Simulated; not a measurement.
# O8Se4Zn, PBE: a self-consistent calculation at fixed positions

Program: an electronic-structure code (development build), plane waves with its own PAW datasets. The cell is a crystal's, with a point defect. It was generated, and needn't be a real material.

## Input

Lengths are in Å, energies in eV and positions fractional. Keys for the starting density, mixing and convergence are left out.

```yaml
crystal:
  lattice:
    - [5.229389, 0.006217, -0.041265]
    - [0.00548, 4.697913, -0.02528]
    - [-0.061268, -0.042587, 7.864034]
  atoms:
    - { symbol: O, position: [0.251913, 0.144125, 0.838765] }
    - { symbol: O, position: [0.755915, 0.845183, 0.349896] }
    - { symbol: O, position: [0.747505, 0.151612, 0.846865] }
    - { symbol: O, position: [0.257496, 0.862363, 0.34596] }
    - { symbol: O, position: [0.513015, 0.634441, 0.958399] }
    - { symbol: O, position: [0.506109, 0.38035, 0.460269] }
    - { symbol: O, position: [0.997646, 0.738927, 0.668878] }
    - { symbol: O, position: [0.009022, 0.241751, 0.177082] }
    - { symbol: Se, position: [0.506728, 0.249406, 0.999512] }
    - { symbol: Se, position: [0.498781, 0.752022, 0.499243] }
    - { symbol: Se, position: [0.002382, 0.115735, 0.370959] }
    - { symbol: Se, position: [0.996012, 0.880073, 0.87562] }
    - { symbol: Zn, position: [0.977586, 0.672752, 0.205204] }
kpoints:
  mp_grid: { grid: [4, 4, 3], shift: [0.5, 0.0, 0.5] }
magnetization:
  spin_polarized: false
scf:
  occupations: { method: fermi_dirac }
  lower_state_search: "off"
hamiltonian:
  pseudopotentials: { kind: paw }
  xc: pbe
basis:
  ecutwfc: 420
```

## Result

- Free energy: -29718.5349 eV per cell, -2286.0411 eV per atom (its zero depends on the PAW datasets)
- Energy extrapolated to zero smearing: -29718.4737 eV per cell
- Valence electrons: 124
- k-points at the start of the run: 24
- Spin: not polarised

Electrons near each atom are the smooth valence density's integral over a sphere (radii in Å: O 0.95, Se 1.40, Zn 1.40). The spheres may overlap, only waves up to 11 Å⁻¹ are summed, and the values aren't ionic charges.

| Atom | Electrons |
|---|---|
| O 1 | 5.64 |
| O 2 | 5.83 |
| O 3 | 5.71 |
| O 4 | 5.82 |
| O 5 | 5.52 |
| O 6 | 5.58 |
| O 7 | 5.59 |
| O 8 | 5.80 |
| Se 9 | 15.57 |
| Se 10 | 15.79 |
| Se 11 | 16.47 |
| Se 12 | 15.82 |
| Zn 13 | 11.84 |

Long-wave Fourier components of the smooth valence density, as its integral over the cell times exp(-iG·r), in electrons:

| h k l | d, Å | Re | Im |
|---|---|---|---|
| 0 0 1 | 7.863 | 2.80 | -10.8 |
| 1 0 0 | 5.229 | 9.94 | 2.47 |
| 0 1 0 | 4.698 | 20.0 | 9.44 |
| 1 0 -1 | 4.386 | 2.08 | 11.3 |
| 1 0 1 | 4.323 | 3.38 | -8.23 |
| 0 1 -1 | 4.052 | 0.33 | -20.7 |
| 0 1 1 | 4.014 | -2.06 | -13.9 |
| 0 0 2 | 3.932 | 11.7 | 34.6 |
| 1 1 0 | 3.498 | 17.6 | 6.38 |
| 1 -1 0 | 3.491 | 20.7 | -9.41 |
| 1 1 -1 | 3.219 | 9.73 | 20.1 |
| 1 -1 -1 | 3.193 | -10.1 | -25.5 |
| 1 -1 1 | 3.188 | 7.89 | -22.3 |
| 1 1 1 | 3.175 | -11.7 | 28.2 |

This state isn't known to be the ground state.
